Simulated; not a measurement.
# Hf2Ge4, r2SCAN: a self-consistent calculation at fixed positions

Program: an electronic-structure code (development build), plane waves with its own PAW datasets. The cell is strained, with displaced atoms. It was generated, and needn't be a real material.

## Input

Lengths are in Å, energies in eV and positions fractional. Keys for the starting density, mixing and convergence are left out.

```yaml
crystal:
  lattice:
    - [3.615489, -0.027426, -0.060678]
    - [1.86167, -7.24899, -0.157607]
    - [0.060112, -0.064122, -3.682519]
  atoms:
    - { symbol: Hf, position: [0.108135, 0.791578, 0.744562] }
    - { symbol: Hf, position: [0.901166, 0.20481, 0.253185] }
    - { symbol: Ge, position: [0.735037, 0.498622, 0.746754] }
    - { symbol: Ge, position: [0.251555, 0.49577, 0.258538] }
    - { symbol: Ge, position: [0.432392, 0.112532, 0.755398] }
    - { symbol: Ge, position: [0.564034, 0.875218, 0.269757] }
kpoints:
  mp_grid: { grid: [5, 3, 5], shift: [0.0, 0.5, 0.0] }
magnetization:
  spin_polarized: false
scf:
  occupations: { method: cold, width: 0.0632 }
  lower_state_search: "off"
hamiltonian:
  pseudopotentials: { kind: paw }
  xc: r2scan
basis:
  ecutwfc: 500
```

## Result

- Free energy: -48679.9619 eV per cell, -8113.3270 eV per atom (its zero depends on the PAW datasets)
- Energy extrapolated to zero smearing: -48679.9618 eV per cell
- Valence electrons: 108
- k-points at the start of the run: 38
- Spin: not polarised

Electrons near each atom are the smooth valence density's integral over a sphere (radii in Å: Hf 1.40, Ge 1.40). The spheres may overlap, only waves up to 11 Å⁻¹ are summed, and the values aren't ionic charges.

| Atom | Electrons |
|---|---|
| Hf 1 | 24.25 |
| Hf 2 | 24.23 |
| Ge 3 | 13.34 |
| Ge 4 | 13.34 |
| Ge 5 | 13.50 |
| Ge 6 | 13.51 |

Long-wave Fourier components of the smooth valence density, as the integral over the cell of the density times exp(-iG·r), in electrons:

| h k l | d, Å | Re | Im |
|---|---|---|---|
| 0 1 0 | 7.231 | 6.01 | 0.42 |
| 0 0 1 | 3.679 | -2.85 | 0.09 |
| 0 2 0 | 3.616 | -10.3 | 0.13 |
| 1 1 0 | 3.518 | 11.5 | -1.49 |
| 1 0 0 | 3.494 | 10.0 | -1.17 |
| 0 1 1 | 3.326 | -22.2 | -1.21 |
| 0 1 -1 | 3.234 | 21.5 | -1.53 |
| 1 2 0 | 2.911 | -22.2 | -0.75 |
| 1 -1 0 | 2.872 | -18.9 | 0.73 |
| 0 2 1 | 2.625 | 1.87 | -0.53 |
| 1 1 1 | 2.595 | -6.90 | 1.13 |
| 1 0 1 | 2.564 | 8.31 | -1.38 |
| 0 2 -1 | 2.535 | -1.69 | -2.53 |
| 1 0 -1 | 2.505 | -7.88 | 1.15 |

This state isn't known to be the ground state.
